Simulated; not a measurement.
# Cu2O4Cr2, PBE: a self-consistent calculation at fixed positions

Program: an electronic-structure code (development build), plane waves with its own PAW datasets. The cell is strained, with displaced atoms. It was generated, and needn't be a real material.

## Input

Lengths are in Å, energies in eV and positions fractional. Keys for the starting density, mixing and convergence are left out.

```yaml
crystal:
  lattice:
    - [2.820755, -0.091921, -0.066885]
    - [-1.489983, 2.56217, -0.101186]
    - [-0.256384, -0.595896, 12.040935]
  atoms:
    - { symbol: Cu, position: [0.320483, 0.659784, 0.248657] }
    - { symbol: Cu, position: [0.659603, 0.325745, 0.751368] }
    - { symbol: O, position: [0.299692, 0.612091, 0.083629] }
    - { symbol: O, position: [0.639175, 0.332074, 0.595582] }
    - { symbol: O, position: [0.345151, 0.741291, 0.40809] }
    - { symbol: O, position: [0.707795, 0.441145, 0.904695] }
    - { symbol: Cr, position: [0.966748, 0.974892, 0.016939] }
    - { symbol: Cr, position: [0.011254, 0.073355, 0.509364] }
kpoints:
  mp_grid: { grid: [7, 7, 2], shift: [0.0, 0.5, 0.5] }
magnetization:
  spin_polarized: false
scf:
  occupations: { method: fermi_dirac }
  lower_state_search: "off"
hamiltonian:
  pseudopotentials: { kind: paw }
  xc: pbe
basis:
  ecutwfc: 420
```

## Result

- Free energy: -22273.0070 eV per cell, -2784.1259 eV per atom (its zero depends on the PAW datasets)
- Energy extrapolated to zero smearing: -22272.8841 eV per cell
- Valence electrons: 90
- k-points at the start of the run: 49
- Spin: not polarised

Electrons near each atom are the smooth valence density's integral over a sphere (radii in Å: Cu 1.40, O 0.95, Cr 1.40). The spheres may overlap, only waves up to 11 Å⁻¹ are summed, and the values aren't ionic charges.

| Atom | Electrons |
|---|---|
| Cu 1 | 18.60 |
| Cu 2 | 18.87 |
| O 3 | 5.89 |
| O 4 | 5.81 |
| O 5 | 5.67 |
| O 6 | 5.69 |
| Cr 7 | 14.99 |
| Cr 8 | 14.49 |

Long-wave Fourier components of the smooth valence density, as its integral over the cell times exp(-iG·r), in electrons:

| h k l | d, Å | Re | Im |
|---|---|---|---|
| 0 0 1 | 11.980 | 0.43 | -0.16 |
| 0 0 2 | 5.990 | -1.71 | -3.70 |
| 0 0 3 | 3.994 | -0.38 | -1.67 |
| 0 0 4 | 2.995 | 34.8 | -6.52 |
| 1 -1 0 | 2.527 | -4.25 | 1.77 |
| 0 1 -1 | 2.502 | -32.4 | 6.42 |
| 0 1 0 | 2.502 | -6.43 | -1.32 |
| 1 -1 1 | 2.477 | 32.0 | -0.36 |
| 1 -1 -1 | 2.468 | -27.0 | -3.10 |
| 0 1 -2 | 2.400 | 26.9 | 1.08 |
| 0 1 1 | 2.399 | 25.4 | 4.46 |
| 0 0 5 | 2.396 | 0.74 | -3.47 |
| 1 0 0 | 2.385 | -3.44 | 0.11 |
| 1 0 -1 | 2.381 | 30.8 | 4.21 |

This state isn't known to be the ground state.
